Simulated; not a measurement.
# Sb4Au2Ce2, PBE: a self-consistent calculation at fixed positions

Program: an electronic-structure code (development build), plane waves with its own PAW datasets. The cell is a known structure type with other elements put in, at an estimated volume. It was generated, and needn't be a real material.

## Input

Lengths are in Å, energies in eV and positions fractional. Keys for the starting density, mixing and convergence are left out.

```yaml
crystal:
  lattice:
    - [4.334387, 0.0, 0.0]
    - [0.0, 4.334387, 0.0]
    - [0.0, 0.0, 10.648999]
  atoms:
    - { symbol: Sb, position: [0.75, 0.25, 0.0] }
    - { symbol: Sb, position: [0.25, 0.75, 0.0] }
    - { symbol: Au, position: [0.75, 0.25, 0.5] }
    - { symbol: Au, position: [0.25, 0.75, 0.5] }
    - { symbol: Sb, position: [0.25, 0.25, 0.67363] }
    - { symbol: Sb, position: [0.75, 0.75, 0.32637] }
    - { symbol: Ce, position: [0.25, 0.25, 0.23788] }
    - { symbol: Ce, position: [0.75, 0.75, 0.76212] }
kpoints:
  mp_grid: { grid: [4, 4, 2], shift: [0.5, 0.5, 0.5] }
magnetization:
  spin_polarized: false
scf:
  occupations: { method: methfessel_paxton, width: 0.0384 }
  lower_state_search: "off"
hamiltonian:
  pseudopotentials: { kind: paw }
  xc: pbe
basis:
  ecutwfc: 420
```

## Result

- Free energy: -65393.1559 eV per cell, -8174.1445 eV per atom (its zero depends on the PAW datasets)
- Energy extrapolated to zero smearing: -65393.1538 eV per cell
- Valence electrons: 122
- k-points at the start of the run: 3
- Spin: not polarised

Electrons near each atom are the smooth valence density's integral over a sphere (radii in Å: Sb 1.40, Au 1.40, Ce 1.40). The spheres may overlap, only waves up to 11 Å⁻¹ are summed, and the values aren't ionic charges.

| Atom | Electrons |
|---|---|
| Sb 1 | 13.13 |
| Sb 2 | 13.13 |
| Au 3 | 17.86 |
| Au 4 | 17.86 |
| Sb 5 | 13.22 |
| Sb 6 | 13.22 |
| Ce 7 | 9.33 |
| Ce 8 | 9.33 |

Long-wave Fourier components of the smooth valence density, as its integral over the cell times exp(-iG·r), in electrons:

| h k l | d, Å | Re | Im |
|---|---|---|---|
| 0 0 1 | 10.649 | -19.4 | 0.00 |
| 0 0 2 | 5.324 | 25.9 | 0.00 |
| 0 1 1 | 4.015 | 5.87 | 0.00 |
| 0 1 -1 | 4.015 | -5.87 | 0.00 |
| 1 0 1 | 4.015 | 5.87 | 0.00 |
| 1 0 -1 | 4.015 | -5.87 | 0.00 |
| 0 0 3 | 3.550 | 10.7 | 0.00 |
| 0 1 2 | 3.361 | -17.5 | 0.00 |
| 0 1 -2 | 3.361 | 17.5 | 0.00 |
| 1 0 2 | 3.361 | -17.5 | 0.00 |
| 1 0 -2 | 3.361 | 17.5 | 0.00 |
| 1 1 0 | 3.065 | 14.6 | 0.00 |
| 1 -1 0 | 3.065 | -14.6 | 0.00 |
| 1 1 1 | 2.945 | 1.81 | 0.00 |

This state isn't known to be the ground state.
